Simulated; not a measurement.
# F4In12, PBEsol: a self-consistent calculation at fixed positions

Program: an electronic-structure code (development build), plane waves with its own PAW datasets. The cell is a slab in vacuum. It was generated, and needn't be a real material.

## Input

Lengths are in Å, energies in eV and positions fractional. Keys for the starting density, mixing and convergence are left out.

```yaml
crystal:
  lattice:
    - [5.72081, 0.0, 0.0]
    - [1.929204, 4.43007, 0.0]
    - [0.0, 0.0, 33.8547254]
  atoms:
    - { symbol: F, position: [0.251124, 0.851958, 0.32816588] }
    - { symbol: F, position: [0.66433, 0.605476, 0.45475742] }
    - { symbol: F, position: [0.112059, 0.383994, 0.58209494] }
    - { symbol: F, position: [0.549831, 0.135428, 0.71514838] }
    - { symbol: In, position: [0.073835, 0.509012, 0.25107278] }
    - { symbol: In, position: [0.521011, 0.222889, 0.38797478] }
    - { symbol: In, position: [0.880308, 0.016141, 0.51398665] }
    - { symbol: In, position: [0.317918, 0.774928, 0.6480097] }
    - { symbol: In, position: [0.618354, 0.198581, 0.29210713] }
    - { symbol: In, position: [0.073363, 0.97735, 0.41683696] }
    - { symbol: In, position: [0.532514, 0.687973, 0.55635149] }
    - { symbol: In, position: [0.963476, 0.389063, 0.67337855] }
    - { symbol: In, position: [0.880125, 0.523195, 0.35498632] }
    - { symbol: In, position: [0.289875, 0.307327, 0.48635081] }
    - { symbol: In, position: [0.729632, 0.041047, 0.6125621] }
    - { symbol: In, position: [0.08556, 0.8662, 0.74892722] }
kpoints:
  mp_grid: { grid: [4, 4, 1], shift: [0.5, 0.0, 0.0] }
magnetization:
  spin_polarized: false
scf:
  occupations: { method: fermi_dirac }
  lower_state_search: "off"
hamiltonian:
  pseudopotentials: { kind: paw }
  xc: pbesol
efield:
  axis: 3
  dipole_correction: true
basis:
  ecutwfc: 420
```

## Result

- Free energy: -69499.7704 eV per cell, -4343.7356 eV per atom (its zero depends on the PAW datasets)
- Energy extrapolated to zero smearing: -69499.6194 eV per cell
- Valence electrons: 184
- k-points at the start of the run: 8
- Spin: not polarised

Electrons near each atom are the smooth valence density's integral over a sphere (radii in Å: F 0.96, In 1.40). The spheres may overlap, only waves up to 11 Å⁻¹ are summed, and the values aren't ionic charges.

| Atom | Electrons |
|---|---|
| F 1 | 6.55 |
| F 2 | 6.55 |
| F 3 | 6.55 |
| F 4 | 6.55 |
| In 5 | 11.23 |
| In 6 | 11.29 |
| In 7 | 11.27 |
| In 8 | 11.30 |
| In 9 | 11.24 |
| In 10 | 11.27 |
| In 11 | 11.26 |
| In 12 | 11.27 |
| In 13 | 11.26 |
| In 14 | 11.24 |
| In 15 | 11.28 |
| In 16 | 11.18 |

Long-wave Fourier components of the smooth valence density, as its integral over the cell times exp(-iG·r), in electrons:

| h k l | d, Å | Re | Im |
|---|---|---|---|
| 0 0 1 | 33.855 | -112 | -0.63 |
| 0 0 2 | 16.927 | -6.06 | -0.62 |
| 0 0 3 | 11.285 | 34.0 | 1.80 |
| 0 0 4 | 8.464 | 2.21 | -0.67 |
| 0 0 5 | 6.771 | -10.2 | -0.76 |
| 0 0 6 | 5.643 | -5.74 | -0.79 |
| 1 0 0 | 5.245 | 11.7 | 0.22 |
| 1 0 1 | 5.183 | 4.90 | -2.22 |
| 1 0 -1 | 5.183 | -3.42 | -6.91 |
| 1 0 2 | 5.010 | -13.1 | 5.85 |
| 1 0 -2 | 5.010 | -11.6 | 6.08 |
| 0 0 7 | 4.836 | -2.77 | 4.45 |
| 1 0 3 | 4.756 | -6.35 | -2.09 |
| 1 0 -3 | 4.756 | 6.75 | 9.28 |

This state isn't known to be the ground state.
